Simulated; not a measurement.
# O6Ba2MoMn, PBE +U: a self-consistent calculation at fixed positions

Program: an electronic-structure code (development build), plane waves with its own PAW datasets. The cell is strained, with displaced atoms. It was generated, and needn't be a real material.

## Input

Lengths are in Å, energies in eV and positions fractional. Keys for the starting density, mixing and convergence are left out.

```yaml
crystal:
  lattice:
    - [-0.075169, 4.127213, 4.086664]
    - [3.996837, -0.097081, 4.108576]
    - [3.931125, 4.083413, -0.031369]
  atoms:
    - { symbol: O, position: [0.742589, 0.271938, 0.274646], spin: 0.0 }
    - { symbol: O, position: [0.299455, 0.740749, 0.242225], spin: 0.0 }
    - { symbol: O, position: [0.290346, 0.751319, 0.716261], spin: 0.0 }
    - { symbol: O, position: [0.758616, 0.257315, 0.760114], spin: 0.0 }
    - { symbol: O, position: [0.292019, 0.263318, 0.706678], spin: 0.0 }
    - { symbol: O, position: [0.721584, 0.753716, 0.249195], spin: 0.0 }
    - { symbol: Ba, position: [0.268297, 0.256732, 0.237922], spin: 0.0 }
    - { symbol: Ba, position: [0.772682, 0.724249, 0.732131], spin: 0.0 }
    - { symbol: Mo, position: [0.489816, 0.470338, 0.537162], spin: 2.0 }
    - { symbol: Mn, position: [0.017602, 0.968603, 0.998389], spin: -4.5 }
kpoints:
  mp_grid: { grid: [4, 4, 4], shift: [0.0, 0.5, 0.0] }
magnetization:
  spin_polarized: true
scf:
  occupations: { method: gaussian, width: 0.1016 }
hamiltonian:
  pseudopotentials: { kind: paw }
  xc: pbe
  hubbard:
    projectors: all-electron-ortho-atomic
    sites:
      - { species: Mn, l: d, u_eff: 1.93 }
      - { species: Mo, l: d, u_eff: 2.9 }
basis:
  ecutwfc: 420
```

## Result

- Free energy: -24161.5706 eV per cell, -2416.1571 eV per atom (its zero depends on the PAW datasets)
- Energy extrapolated to zero smearing: -24161.5706 eV per cell
- Valence electrons: 85
- k-points at the start of the run: 32
- Spin: collinear
- Total spin moment of the cell: about -5.0 μB

Electrons near each atom are the smooth valence density's integral over a sphere (radii in Å: O 0.95, Ba 1.40, Mo 1.40, Mn 1.40). The spheres may overlap, only waves up to 11 Å⁻¹ are summed, and the values aren't ionic charges. The spin moments are the program's own, from other spheres that don't overlap.

| Atom | Electrons | Spin moment, μB |
|---|---|---|
| O 1 | 5.72 | -0.02 |
| O 2 | 5.66 | -0.03 |
| O 3 | 5.77 | -0.01 |
| O 4 | 5.68 | -0.02 |
| O 5 | 5.90 | -0.02 |
| O 6 | 5.66 | -0.06 |
| Ba 7 | 7.41 | 0.00 |
| Ba 8 | 7.41 | 0.00 |
| Mo 9 | 14.11 | -0.10 |
| Mn 10 | 14.29 | -3.91 |

Long-wave Fourier components of the smooth valence density, as its integral over the cell times exp(-iG·r), in electrons:

| h k l | d, Å | Re | Im |
|---|---|---|---|
| 0 1 0 | 4.791 | -0.85 | 0.71 |
| 1 0 0 | 4.758 | -3.17 | -1.36 |
| 0 0 1 | 4.689 | -0.60 | 2.02 |
| 1 1 1 | 4.642 | 0.84 | 1.34 |
| 1 0 1 | 4.152 | 21.1 | -0.24 |
| 1 1 0 | 4.113 | 20.9 | 1.48 |
| 0 1 1 | 4.000 | 21.3 | 1.71 |
| 0 1 -1 | 2.941 | 14.5 | 5.37 |
| 1 -1 0 | 2.932 | 14.8 | -3.21 |
| 2 1 1 | 2.903 | 15.7 | 0.73 |
| 1 0 -1 | 2.871 | 15.2 | 0.57 |
| 1 2 1 | 2.864 | 14.2 | 5.36 |
| 1 1 2 | 2.832 | 14.6 | 4.50 |
| 1 -1 1 | 2.526 | 4.67 | -0.69 |

This state isn't known to be the ground state.
